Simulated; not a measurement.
# Rh4Lu2, PBEsol: a self-consistent calculation at fixed positions

Program: an electronic-structure code (development build), plane waves with its own PAW datasets. The cell matches entry 1523661 of the Crystallography Open Database, at 1.040 times its volume per atom.

## Input

Lengths are in Å, energies in eV and positions fractional. Keys for the starting density, mixing and convergence are left out.

```yaml
crystal:
  lattice:
    - [0.0, 3.725745, 3.725745]
    - [3.725745, 0.0, 3.725745]
    - [3.725745, 3.725745, 0.0]
  atoms:
    - { symbol: Rh, position: [0.625, 0.625, 0.625], spin: 1, spin_axis: [0.70711, 0.70711, 0.0] }
    - { symbol: Rh, position: [0.125, 0.625, 0.625], spin: -1, spin_axis: [0.70711, 0.70711, 0.0] }
    - { symbol: Rh, position: [0.625, 0.625, 0.125], spin: 1, spin_axis: [0.70711, 0.70711, 0.0] }
    - { symbol: Rh, position: [0.625, 0.125, 0.625], spin: -1, spin_axis: [0.70711, 0.70711, 0.0] }
    - { symbol: Lu, position: [0.0, 0.0, 0.0] }
    - { symbol: Lu, position: [0.25, 0.25, 0.25] }
kpoints:
  mp_grid: { grid: [4, 4, 4], shift: [0.0, 0.0, 0.0] }
magnetization:
  noncollinear: true
  spin_orbit: false
scf:
  occupations: { method: fermi_dirac, width: 0.0293 }
hamiltonian:
  pseudopotentials: { kind: paw }
  xc: pbesol
basis:
  ecutwfc: 420
```

## Result

- Free energy: -54582.1426 eV per cell, -9097.0238 eV per atom (its zero depends on the PAW datasets)
- Energy extrapolated to zero smearing: -54582.1346 eV per cell
- Valence electrons: 118
- k-points at the start of the run: 13
- Spin: spinor wavefunctions, with every site's spin moment under 0.01 μB

Electrons near each atom are the smooth valence density's integral over a sphere (radii in Å: Rh 1.40, Lu 1.40). The spheres may overlap, only waves up to 11 Å⁻¹ are summed, and the values aren't ionic charges.

| Atom | Electrons |
|---|---|
| Rh 1 | 16.42 |
| Rh 2 | 16.42 |
| Rh 3 | 16.42 |
| Rh 4 | 16.42 |
| Lu 5 | 22.93 |
| Lu 6 | 22.93 |

Long-wave Fourier components of the smooth valence density, as the integral over the cell of the density times exp(-iG·r), in electrons:

| h k l | d, Å | Re | Im |
|---|---|---|---|
| 0 0 1 | 4.302 | 1.32 | -1.32 |
| 0 1 0 | 4.302 | 1.32 | -1.32 |
| 1 0 0 | 4.302 | 1.32 | -1.32 |
| 1 1 1 | 4.302 | 1.32 | 1.32 |
| 0 1 -1 | 2.635 | 31.5 | 0.00 |
| 1 0 -1 | 2.635 | 31.5 | 0.00 |
| 1 1 2 | 2.635 | 31.5 | 0.00 |
| 1 2 1 | 2.635 | 31.5 | 0.00 |
| 1 -1 0 | 2.635 | 31.5 | 0.00 |
| 2 1 1 | 2.635 | 31.5 | 0.00 |
| 1 1 -1 | 2.247 | 25.1 | -25.1 |
| 1 2 0 | 2.247 | 25.1 | 25.1 |
| 2 1 0 | 2.247 | 25.1 | 25.1 |
| 2 2 1 | 2.247 | 25.1 | -25.1 |

This state isn't known to be the ground state.
